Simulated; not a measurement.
# Co2Sb2S2, r2SCAN0: a self-consistent calculation at fixed positions

Program: an electronic-structure code (development build), plane waves with its own PAW datasets. The cell is strained, with displaced atoms. It was generated, and needn't be a real material.

## Input

Lengths are in Å, energies in eV and positions fractional. Keys for the starting density, mixing and convergence are left out.

```yaml
crystal:
  lattice:
    - [4.75038, -0.025186, 0.007723]
    - [-0.030246, 5.70441, 0.002626]
    - [0.005718, 0.001619, 3.485346]
  atoms:
    - { symbol: Co, position: [0.263214, 0.009737, 0.976447], spin: 3.0 }
    - { symbol: Co, position: [0.727593, 0.50929, 0.431441], spin: 3.0 }
    - { symbol: Sb, position: [0.04068, 0.369328, 0.983544], spin: 0.0 }
    - { symbol: Sb, position: [0.969174, 0.864968, 0.577994], spin: 0.0 }
    - { symbol: S, position: [0.424579, 0.618443, 0.015341], spin: 0.0 }
    - { symbol: S, position: [0.528727, 0.126885, 0.515412], spin: 0.0 }
kpoints:
  mp_grid: { grid: [4, 3, 5], shift: [0, 0, 0] }
magnetization:
  spin_polarized: true
scf:
  occupations: { method: cold, width: 0.1907 }
hamiltonian:
  pseudopotentials: { kind: paw }
  xc: r2scan0
basis:
  ecutwfc: 500
```

## Result

- Free energy: -25066.3293 eV per cell, -4177.7216 eV per atom (its zero depends on the PAW datasets)
- Energy extrapolated to zero smearing: -25066.3293 eV per cell
- Valence electrons: 76
- k-points at the start of the run: 31
- Spin: collinear
- Total spin moment of the cell: about 0.0 μB

Electrons near each atom are the smooth valence density's integral over a sphere (radii in Å: Co 1.39, Sb 1.40, S 1.32). The spheres may overlap, only waves up to 11 Å⁻¹ are summed, and the values aren't ionic charges. The spin moments are the program's own, from other spheres that don't overlap.

| Atom | Electrons | Spin moment, μB |
|---|---|---|
| Co 1 | 17.73 | -0.50 |
| Co 2 | 17.36 | 0.60 |
| Sb 3 | 13.53 | -0.05 |
| Sb 4 | 13.47 | 0.02 |
| S 5 | 5.68 | -0.01 |
| S 6 | 5.58 | -0.02 |

Long-wave Fourier components of the smooth valence density, as the integral over the cell of the density times exp(-iG·r), in electrons:

| h k l | d, Å | Re | Im |
|---|---|---|---|
| 0 1 0 | 5.704 | -0.41 | -0.01 |
| 1 0 0 | 4.750 | 11.6 | -1.99 |
| 1 -1 0 | 3.669 | 4.10 | -23.5 |
| 1 1 0 | 3.631 | -2.96 | -22.2 |
| 0 0 1 | 3.485 | 2.23 | 1.98 |
| 0 1 1 | 2.975 | 7.55 | -0.51 |
| 0 1 -1 | 2.973 | 10.8 | -19.7 |
| 0 2 0 | 2.852 | 23.1 | 9.12 |
| 1 0 1 | 2.814 | 7.91 | -23.0 |
| 1 0 -1 | 2.806 | -4.67 | -33.3 |
| 1 -1 1 | 2.530 | -10.2 | 13.6 |
| 1 -1 -1 | 2.525 | -7.70 | 11.0 |
| 1 1 1 | 2.518 | -15.2 | -12.3 |
| 1 1 -1 | 2.511 | -3.41 | -12.8 |

This state isn't known to be the ground state. A hybrid can settle in a wrong state on a partly filled d or f shell, so these values are doubtful.
